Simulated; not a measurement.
# Rh2Tm2, PBE: a self-consistent calculation at fixed positions

Program: an electronic-structure code (development build), plane waves with its own PAW datasets. The cell is strained, with displaced atoms. It was generated, and needn't be a real material.

## Input

Lengths are in Å, energies in eV and positions fractional. Keys for the starting density, mixing and convergence are left out.

```yaml
crystal:
  lattice:
    - [6.746937, -0.010043, 0.003907]
    - [-0.005022, 3.393222, -0.001646]
    - [0.001954, -0.001646, 3.340322]
  atoms:
    - { symbol: Rh, position: [0.002356, 0.018801, 0.000653] }
    - { symbol: Rh, position: [0.488572, 0.01075, 0.978352] }
    - { symbol: Tm, position: [0.244484, 0.514991, 0.481596] }
    - { symbol: Tm, position: [0.741981, 0.495947, 0.529494] }
kpoints:
  mp_grid: { grid: [3, 5, 5], shift: [0.5, 0.0, 0.5] }
magnetization:
  spin_polarized: false
scf:
  occupations: { method: fermi_dirac }
  lower_state_search: "off"
hamiltonian:
  pseudopotentials: { kind: paw }
  xc: pbe
basis:
  ecutwfc: 420
```

## Result

- Free energy: -38630.8989 eV per cell, -9657.7247 eV per atom (its zero depends on the PAW datasets)
- Energy extrapolated to zero smearing: -38630.4908 eV per cell
- Valence electrons: 80
- k-points at the start of the run: 38
- Spin: not polarised

Electrons near each atom are the smooth valence density's integral over a sphere (radii in Å: Rh 1.40, Tm 1.40). The spheres may overlap, only waves up to 11 Å⁻¹ are summed, and the values aren't ionic charges.

| Atom | Electrons |
|---|---|
| Rh 1 | 16.23 |
| Rh 2 | 16.24 |
| Tm 3 | 21.07 |
| Tm 4 | 21.03 |

Long-wave Fourier components of the smooth valence density, as its integral over the cell times exp(-iG·r), in electrons:

| h k l | d, Å | Re | Im |
|---|---|---|---|
| 1 0 0 | 6.747 | -0.29 | -1.36 |
| 0 1 0 | 3.393 | -10.1 | -1.04 |
| 2 0 0 | 3.373 | -10.1 | -1.52 |
| 0 0 1 | 3.340 | -9.72 | 2.70 |
| 1 -1 0 | 3.035 | -1.60 | -0.51 |
| 1 1 0 | 3.028 | 2.05 | -1.46 |
| 1 0 1 | 2.995 | -4.24 | -2.46 |
| 1 0 -1 | 2.992 | 4.97 | 0.97 |
| 2 -1 0 | 2.396 | 43.7 | 5.77 |
| 2 1 0 | 2.389 | 43.8 | 0.76 |
| 0 1 -1 | 2.382 | 43.1 | -2.67 |
| 0 1 1 | 2.379 | 43.6 | -2.31 |
| 2 0 1 | 2.375 | 43.2 | 3.39 |
| 2 0 -1 | 2.372 | 43.2 | 3.01 |

This state isn't known to be the ground state.
